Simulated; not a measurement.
# O4CaGeLi2, r2SCAN: a self-consistent calculation at fixed positions

Program: an electronic-structure code (development build), plane waves with its own PAW datasets. The cell is a known structure type with other elements put in, at an estimated volume, with no exact symmetry. It was generated, and needn't be a real material.

## Input

Lengths are in Å, energies in eV and positions fractional. Keys for the starting density, mixing and convergence are left out.

```yaml
crystal:
  lattice:
    - [-2.57029259, 2.64171941, 3.33418448]
    - [2.55789619, -2.6088143, 3.29887082]
    - [2.52194934, 2.56047205, -3.30853406]
  atoms:
    - { symbol: O, position: [0.346284, 0.341353, 0.386229] }
    - { symbol: O, position: [0.716634, 0.145881, 0.107801] }
    - { symbol: O, position: [0.945635, 0.905627, 0.590972] }
    - { symbol: O, position: [0.051832, 0.670905, 0.98379] }
    - { symbol: Ca, position: [0.475101, 0.46085, 0.969252] }
    - { symbol: Ge, position: [0.023928, 0.007702, 0.018064] }
    - { symbol: Li, position: [0.767072, 0.273959, 0.50548] }
    - { symbol: Li, position: [0.259435, 0.708906, 0.508278] }
kpoints:
  mp_grid: { grid: [5, 5, 5], shift: [0.5, 0.0, 0.0] }
magnetization:
  spin_polarized: false
scf:
  occupations: { method: fermi_dirac }
  lower_state_search: "off"
hamiltonian:
  pseudopotentials: { kind: paw }
  xc: r2scan
basis:
  ecutwfc: 500
```

## Result

- Free energy: -8816.6059 eV per cell, -1102.0757 eV per atom (its zero depends on the PAW datasets)
- Energy extrapolated to zero smearing: -8816.6059 eV per cell
- Valence electrons: 54
- k-points at the start of the run: 63
- Spin: not polarised

Electrons near each atom are the smooth valence density's integral over a sphere (radii in Å: O 0.95, Ca 1.40, Ge 1.40, Li 1.40). The spheres may overlap, only waves up to 11 Å⁻¹ are summed, and the values aren't ionic charges.

| Atom | Electrons |
|---|---|
| O 1 | 5.94 |
| O 2 | 5.78 |
| O 3 | 5.79 |
| O 4 | 5.92 |
| Ca 5 | 8.52 |
| Ge 6 | 15.84 |
| Li 7 | 4.57 |
| Li 8 | 3.55 |

Long-wave Fourier components of the smooth valence density, as the integral over the cell of the density times exp(-iG·r), in electrons:

| h k l | d, Å | Re | Im |
|---|---|---|---|
| 1 0 0 | 4.113 | 10.0 | -1.76 |
| 0 1 -1 | 4.074 | 11.0 | 0.67 |
| 1 0 -1 | 4.040 | 6.36 | -1.91 |
| 0 1 0 | 4.026 | 5.46 | -3.32 |
| 1 -1 0 | 3.668 | 14.5 | -3.82 |
| 0 0 1 | 3.600 | 13.4 | -3.05 |
| 1 1 -1 | 3.316 | 9.96 | 0.62 |
| 1 -1 1 | 2.601 | 6.30 | -0.95 |
| 1 -1 -1 | 2.540 | 2.62 | -3.50 |
| 2 0 -1 | 2.472 | 14.9 | -15.2 |
| 0 2 -1 | 2.449 | 14.7 | -12.3 |
| 1 1 0 | 2.444 | 18.5 | 13.7 |
| 1 1 -2 | 2.434 | 15.6 | 12.9 |
| 2 -1 0 | 2.208 | 1.37 | -9.78 |

This state isn't known to be the ground state.
